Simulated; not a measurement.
# CePO6H2, PBE: a self-consistent calculation at fixed positions

Program: an electronic-structure code (development build), plane waves with its own PAW datasets. The cell is a crystal's, with a point defect. It was generated, and needn't be a real material.

## Input

Lengths are in Å, energies in eV and positions fractional. Keys for the starting density, mixing and convergence are left out.

```yaml
crystal:
  lattice:
    - [3.01043, 4.841917, 0.078654]
    - [-2.962917, 4.814485, -0.110115]
    - [0.186246, -0.017921, 5.602113]
  atoms:
    - { symbol: Ce, position: [0.005515, 0.988015, 0.474111] }
    - { symbol: P, position: [0.341654, 0.329267, 0.808624] }
    - { symbol: O, position: [0.823384, 0.788597, 0.26754] }
    - { symbol: O, position: [0.359575, 0.821418, 0.28396] }
    - { symbol: O, position: [0.824062, 0.361989, 0.278534] }
    - { symbol: O, position: [0.602631, 0.19964, 0.714466] }
    - { symbol: O, position: [0.18433, 0.236491, 0.73968] }
    - { symbol: O, position: [0.170534, 0.621314, 0.722562] }
    - { symbol: H, position: [0.639287, 0.662972, 0.952822] }
    - { symbol: H, position: [0.317915, 0.338245, 0.072589] }
kpoints:
  mp_grid: { grid: [4, 4, 3], shift: [0.5, 0.0, 0.0] }
magnetization:
  spin_polarized: false
scf:
  occupations: { method: fermi_dirac }
  lower_state_search: "off"
hamiltonian:
  pseudopotentials: { kind: paw }
  xc: pbe
basis:
  ecutwfc: 420
```

## Result

- Free energy: -10757.2270 eV per cell, -1075.7227 eV per atom (its zero depends on the PAW datasets)
- Energy extrapolated to zero smearing: -10757.0464 eV per cell
- Valence electrons: 55
- k-points at the start of the run: 24
- Spin: not polarised

Electrons near each atom are the smooth valence density's integral over a sphere (radii in Å: Ce 1.40, P 1.39, O 0.95, H 0.66). The spheres may overlap, only waves up to 11 Å⁻¹ are summed, and the values aren't ionic charges.

| Atom | Electrons |
|---|---|
| Ce 1 | 9.50 |
| P 2 | 10.59 |
| O 3 | 5.30 |
| O 4 | 5.39 |
| O 5 | 5.28 |
| O 6 | 6.00 |
| O 7 | 6.16 |
| O 8 | 5.73 |
| H 9 | 0.30 |
| H 10 | 0.71 |

Long-wave Fourier components of the smooth valence density, as its integral over the cell times exp(-iG·r), in electrons:

| h k l | d, Å | Re | Im |
|---|---|---|---|
| 0 0 1 | 5.593 | -11.0 | 1.72 |
| 1 0 0 | 5.096 | 7.36 | -4.35 |
| 0 1 0 | 5.052 | 4.04 | -3.28 |
| 1 1 0 | 4.828 | 4.29 | 4.58 |
| 1 0 1 | 3.868 | 5.55 | -3.89 |
| 0 1 -1 | 3.863 | -20.6 | 2.32 |
| 1 0 -1 | 3.674 | -18.7 | 2.03 |
| 1 1 -1 | 3.667 | 6.46 | 3.96 |
| 0 1 1 | 3.644 | 6.47 | -4.98 |
| 1 1 1 | 3.642 | -21.4 | -3.30 |
| 1 -1 0 | 2.982 | -0.81 | -1.23 |
| 2 1 0 | 2.844 | -0.15 | 0.53 |
| 1 2 0 | 2.821 | 1.43 | 0.71 |
| 0 0 2 | 2.797 | -20.0 | 2.18 |

This state isn't known to be the ground state.
